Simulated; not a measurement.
# Si2Mo2DyC, a composed functional: a self-consistent calculation at fixed positions

Program: an electronic-structure code (development build), plane waves with its own PAW datasets. The cell is a known structure type with other elements put in, at an estimated volume. It was generated, and needn't be a real material.

## Input

Lengths are in Å, energies in eV and positions fractional. Keys for the starting density, mixing and convergence are left out.

```yaml
crystal:
  lattice:
    - [4.173297, 0.0, 0.0]
    - [0.0, 4.173297, 0.0]
    - [0.0, 0.0, 5.357179]
  atoms:
    - { symbol: Si, position: [0.5, 0.5, 0.2788] }
    - { symbol: Si, position: [0.5, 0.5, 0.7212] }
    - { symbol: Mo, position: [0.0, 0.5, 0.0] }
    - { symbol: Mo, position: [0.5, 0.0, 0.0] }
    - { symbol: Dy, position: [0.0, 0.0, 0.5] }
    - { symbol: C, position: [0.0, 0.0, 0.0] }
kpoints:
  mp_grid: { grid: [4, 4, 4], shift: [0.0, 0.0, 0.5] }
magnetization:
  spin_polarized: false
scf:
  occupations: { method: fermi_dirac, width: 0.0103 }
  lower_state_search: standard
hamiltonian:
  pseudopotentials: { kind: paw }
  xc: { exchange: r2scan, correlation: pbesol }
basis:
  ecutwfc: 500
```

## Result

- Free energy: -22112.2827 eV per cell, -3685.3805 eV per atom (its zero depends on the PAW datasets)
- Energy extrapolated to zero smearing: -22112.2796 eV per cell
- Valence electrons: 60
- k-points at the start of the run: 32 (the crystal's symmetry wasn't imposed)
- Spin: not polarised

Electrons near each atom are the smooth valence density's integral over a sphere (radii in Å: Si 1.40, Mo 1.40, Dy 1.40, C 1.06). The spheres may overlap, only waves up to 11 Å⁻¹ are summed, and the values aren't ionic charges.

| Atom | Electrons |
|---|---|
| Si 1 | 3.75 |
| Si 2 | 3.75 |
| Mo 3 | 13.04 |
| Mo 4 | 13.05 |
| Dy 5 | 17.81 |
| C 6 | 4.06 |

Long-wave Fourier components of the smooth valence density, as its integral over the cell times exp(-iG·r), in electrons:

| h k l | d, Å | Re | Im |
|---|---|---|---|
| 0 0 1 | 5.357 | 8.51 | 0.00 |
| 0 1 0 | 4.173 | 14.1 | 0.00 |
| 1 0 0 | 4.173 | 14.1 | 0.00 |
| 0 1 1 | 3.292 | -10.3 | 0.00 |
| 0 1 -1 | 3.292 | -10.3 | 0.00 |
| 1 0 1 | 3.292 | -10.4 | 0.00 |
| 1 0 -1 | 3.292 | -10.4 | 0.00 |
| 1 1 0 | 2.951 | 1.71 | 0.00 |
| 1 -1 0 | 2.951 | 1.71 | 0.00 |
| 0 0 2 | 2.679 | 25.7 | 0.00 |
| 1 1 1 | 2.585 | -22.4 | 0.00 |
| 1 1 -1 | 2.585 | -22.4 | 0.00 |
| 1 -1 1 | 2.585 | -22.4 | 0.00 |
| 1 -1 -1 | 2.585 | -22.4 | 0.00 |

This state isn't known to be the ground state.
